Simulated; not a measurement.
# Nb2Cu4S8K2, a composed functional: a self-consistent calculation at fixed positions

Program: an electronic-structure code (development build), plane waves with its own PAW datasets. The cell is a known structure type with other elements put in, at an estimated volume. It was generated, and needn't be a real material.

## Input

Lengths are in Å, energies in eV and positions fractional. Keys for the starting density, mixing and convergence are left out.

```yaml
crystal:
  lattice:
    - [-7.343335, 0.0, 0.0]
    - [0.0, 0.0, 5.439543]
    - [0.0, 9.024761, 2.719771]
  atoms:
    - { symbol: Nb, position: [0.75, 0.38882, 0.22198] }
    - { symbol: Nb, position: [0.25, 0.6108, 0.77802] }
    - { symbol: Cu, position: [0.0, 0.47897, 0.0] }
    - { symbol: Cu, position: [0.5, 0.47897, 0.0] }
    - { symbol: S, position: [0.75, 0.74251, 0.00736] }
    - { symbol: S, position: [0.25, 0.74987, 0.99264] }
    - { symbol: K, position: [0.75, 0.92936, 0.63428] }
    - { symbol: K, position: [0.25, 0.56364, 0.36572] }
    - { symbol: S, position: [0.75, 0.53668, 0.42704] }
    - { symbol: S, position: [0.25, 0.96372, 0.57296] }
    - { symbol: Cu, position: [0.75, 0.89225, 0.2155] }
    - { symbol: Cu, position: [0.25, 0.10775, 0.7845] }
    - { symbol: S, position: [0.00761, 0.14145, 0.21846] }
    - { symbol: S, position: [0.99239, 0.35991, 0.78154] }
    - { symbol: S, position: [0.49239, 0.14145, 0.21846] }
    - { symbol: S, position: [0.50761, 0.35991, 0.78154] }
kpoints:
  mp_grid: { grid: [3, 4, 2], shift: [0.0, 0.5, 0.5] }
magnetization:
  spin_polarized: false
scf:
  occupations: { method: fermi_dirac }
  lower_state_search: "off"
hamiltonian:
  pseudopotentials: { kind: paw }
  xc: { exchange: { pbe: 0.68, b88: 0.32 }, correlation: lda }
basis:
  ecutwfc: 420
```

## Result

- Free energy: -46338.1317 eV per cell, -2896.1332 eV per atom (its zero depends on the PAW datasets)
- Energy extrapolated to zero smearing: -46338.1316 eV per cell
- Valence electrons: 168
- k-points at the start of the run: 8
- Spin: not polarised

Electrons near each atom are the smooth valence density's integral over a sphere (radii in Å: Nb 1.40, Cu 1.40, S 1.32, K 1.40). The spheres may overlap, only waves up to 11 Å⁻¹ are summed, and the values aren't ionic charges.

| Atom | Electrons |
|---|---|
| Nb 1 | 11.69 |
| Nb 2 | 11.69 |
| Cu 3 | 18.86 |
| Cu 4 | 18.86 |
| S 5 | 5.51 |
| S 6 | 5.51 |
| K 7 | 7.80 |
| K 8 | 7.80 |
| S 9 | 5.44 |
| S 10 | 5.44 |
| Cu 11 | 18.84 |
| Cu 12 | 18.84 |
| S 13 | 5.47 |
| S 14 | 5.47 |
| S 15 | 5.47 |
| S 16 | 5.47 |

Long-wave Fourier components of the smooth valence density, as its integral over the cell times exp(-iG·r), in electrons:

| h k l | d, Å | Re | Im |
|---|---|---|---|
| 0 0 1 | 9.025 | 43.3 | 0.00 |
| 1 0 1 | 5.696 | 47.7 | 0.00 |
| 1 0 -1 | 5.696 | -47.7 | 0.00 |
| 0 1 0 | 5.208 | -23.2 | -1.83 |
| 0 1 1 | 5.208 | -23.2 | -1.83 |
| 0 0 2 | 4.512 | -18.1 | 0.00 |
| 1 1 0 | 4.248 | -9.20 | 3.02 |
| 1 -1 0 | 4.248 | 9.20 | 3.02 |
| 1 1 1 | 4.248 | 9.20 | -3.02 |
| 1 -1 -1 | 4.248 | -9.20 | -3.02 |
| 0 1 2 | 4.035 | -37.6 | -6.11 |
| 0 1 -1 | 4.035 | -37.6 | -6.11 |
| 1 0 2 | 3.845 | 25.8 | 0.00 |
| 1 0 -2 | 3.845 | -25.8 | 0.00 |

This state isn't known to be the ground state.
